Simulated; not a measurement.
# Ag2Cd4Au2TlBr, PBE: a self-consistent calculation at fixed positions

Program: an electronic-structure code (development build), plane waves with its own PAW datasets. The cell is a stack of two films. It was generated, and needn't be a real material.

## Input

Lengths are in Å, energies in eV and positions fractional. Keys for the starting density, mixing and convergence are left out.

```yaml
crystal:
  lattice:
    - [4.370275, -0.038774, -0.073812]
    - [0.054834, -6.06614, -0.09795]
    - [-0.148158, 0.139023, 8.647218]
  atoms:
    - { symbol: Ag, position: [0.074149, 0.087322, 0.151746] }
    - { symbol: Ag, position: [0.560294, 0.580089, 0.480135] }
    - { symbol: Cd, position: [0.576648, 0.329316, 0.161225] }
    - { symbol: Cd, position: [0.06873, 0.832011, 0.472461] }
    - { symbol: Cd, position: [0.574189, 0.829968, 0.159415] }
    - { symbol: Cd, position: [0.06613, 0.34431, 0.477525] }
    - { symbol: Au, position: [0.065576, 0.57528, 0.166395] }
    - { symbol: Au, position: [0.553892, 0.070801, 0.47843] }
    - { symbol: Tl, position: [0.524127, 0.61691, 0.802579] }
    - { symbol: Br, position: [0.033799, 0.126342, 0.807067] }
kpoints:
  mp_grid: { grid: [4, 3, 2], shift: [0.5, 0.0, 0.0] }
magnetization:
  spin_polarized: false
scf:
  occupations: { method: fermi_dirac }
  lower_state_search: "off"
hamiltonian:
  pseudopotentials: { kind: paw }
  xc: pbe
basis:
  ecutwfc: 420
```

## Result

- Free energy: -88724.8693 eV per cell, -8872.4869 eV per atom (its zero depends on the PAW datasets)
- Energy extrapolated to zero smearing: -88724.8265 eV per cell
- Valence electrons: 176
- k-points at the start of the run: 12
- Spin: not polarised

Electrons near each atom are the smooth valence density's integral over a sphere (radii in Å: Ag 1.40, Cd 1.40, Au 1.40, Tl 1.40, Br 1.40). The spheres may overlap, only waves up to 11 Å⁻¹ are summed, and the values aren't ionic charges.

| Atom | Electrons |
|---|---|
| Ag 1 | 18.15 |
| Ag 2 | 18.25 |
| Cd 3 | 18.93 |
| Cd 4 | 18.93 |
| Cd 5 | 18.90 |
| Cd 6 | 18.89 |
| Au 7 | 17.94 |
| Au 8 | 17.91 |
| Tl 9 | 11.15 |
| Br 10 | 5.99 |

Long-wave Fourier components of the smooth valence density, as its integral over the cell times exp(-iG·r), in electrons:

| h k l | d, Å | Re | Im |
|---|---|---|---|
| 0 0 1 | 8.640 | -27.2 | -55.4 |
| 0 1 0 | 6.063 | -5.28 | 3.61 |
| 0 1 -1 | 5.039 | 4.04 | 1.09 |
| 0 1 1 | 4.891 | -1.97 | -4.86 |
| 1 0 0 | 4.368 | -4.94 | -0.35 |
| 0 0 2 | 4.320 | 22.9 | -30.2 |
| 1 0 -1 | 3.952 | -3.73 | 7.41 |
| 1 0 1 | 3.846 | -2.60 | -0.17 |
| 1 1 0 | 3.573 | 5.12 | -11.9 |
| 0 1 -2 | 3.572 | 7.46 | 1.53 |
| 1 -1 0 | 3.516 | 9.45 | 6.92 |
| 0 1 2 | 3.467 | -0.89 | -3.73 |
| 1 1 -1 | 3.357 | -4.55 | -11.3 |
| 1 -1 -1 | 3.266 | 10.7 | -6.80 |

This state isn't known to be the ground state.
